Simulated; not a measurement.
# H4O3BPb4Br4, PBE: a self-consistent calculation at fixed positions

Program: an electronic-structure code (development build), plane waves with its own PAW datasets. The cell is a crystal's, with a point defect. It was generated, and needn't be a real material.

## Input

Lengths are in Å, energies in eV and positions fractional. Keys for the starting density, mixing and convergence are left out.

```yaml
crystal:
  lattice:
    - [7.393125, -0.100926, -0.224794]
    - [-0.055826, 4.111264, 0.060625]
    - [-0.304801, 0.14861, 10.059546]
  atoms:
    - { symbol: H, position: [0.299298, 0.241489, 0.383995] }
    - { symbol: H, position: [0.197849, 0.745492, 0.888423] }
    - { symbol: H, position: [0.799442, 0.243714, 0.10805] }
    - { symbol: H, position: [0.70993, 0.752931, 0.621463] }
    - { symbol: O, position: [0.373625, 0.230863, 0.459675] }
    - { symbol: B, position: [0.133061, 0.725504, 0.96246] }
    - { symbol: O, position: [0.882836, 0.242131, 0.043772] }
    - { symbol: O, position: [0.635572, 0.735766, 0.53163] }
    - { symbol: Pb, position: [0.176657, 0.21638, 0.086276] }
    - { symbol: Pb, position: [0.311413, 0.752851, 0.582226] }
    - { symbol: Pb, position: [0.696414, 0.256375, 0.417476] }
    - { symbol: Pb, position: [0.793711, 0.757179, 0.912401] }
    - { symbol: Br, position: [0.06569, 0.74827, 0.321932] }
    - { symbol: Br, position: [0.454768, 0.279225, 0.825543] }
    - { symbol: Br, position: [0.535333, 0.739491, 0.183545] }
    - { symbol: Br, position: [0.947239, 0.288575, 0.676523] }
kpoints:
  mp_grid: { grid: [3, 5, 2], shift: [0.5, 0.5, 0.0] }
magnetization:
  spin_polarized: false
scf:
  occupations: { method: fermi_dirac }
  lower_state_search: "off"
hamiltonian:
  pseudopotentials: { kind: paw }
  xc: pbe
basis:
  ecutwfc: 420
```

## Result

- Free energy: -60680.6788 eV per cell, -3792.5424 eV per atom (its zero depends on the PAW datasets)
- Energy extrapolated to zero smearing: -60680.6186 eV per cell
- Valence electrons: 109
- k-points at the start of the run: 16
- Spin: not polarised

Electrons near each atom are the smooth valence density's integral over a sphere (radii in Å: H 0.66, O 0.95, B 1.15, Pb 1.40, Br 1.40). The spheres may overlap, only waves up to 11 Å⁻¹ are summed, and the values aren't ionic charges.

| Atom | Electrons |
|---|---|
| H 1 | 1.21 |
| H 2 | 1.07 |
| H 3 | 1.18 |
| H 4 | 0.90 |
| O 5 | 5.87 |
| B 6 | 3.08 |
| O 7 | 5.89 |
| O 8 | 5.75 |
| Pb 9 | 12.00 |
| Pb 10 | 11.81 |
| Pb 11 | 11.82 |
| Pb 12 | 11.83 |
| Br 13 | 6.05 |
| Br 14 | 6.03 |
| Br 15 | 6.03 |
| Br 16 | 6.05 |

Long-wave Fourier components of the smooth valence density, as its integral over the cell times exp(-iG·r), in electrons:

| h k l | d, Å | Re | Im |
|---|---|---|---|
| 0 0 1 | 10.043 | -3.44 | -1.31 |
| 1 0 0 | 7.381 | -2.04 | 2.24 |
| 1 0 -1 | 6.126 | 20.7 | 3.25 |
| 1 0 1 | 5.784 | 16.5 | 0.53 |
| 0 0 2 | 5.021 | 25.0 | -0.77 |
| 1 0 -2 | 4.273 | 17.4 | 5.92 |
| 0 1 0 | 4.109 | 0.16 | -2.53 |
| 1 0 2 | 4.040 | -20.1 | -0.93 |
| 0 1 1 | 3.841 | -7.63 | -5.23 |
| 0 1 -1 | 3.766 | 11.6 | -0.81 |
| 2 0 0 | 3.691 | -16.3 | 1.31 |
| 1 -1 0 | 3.630 | 2.12 | 1.84 |
| 1 1 0 | 3.551 | -0.41 | -6.24 |
| 2 0 -1 | 3.533 | 16.2 | 1.86 |

This state isn't known to be the ground state.
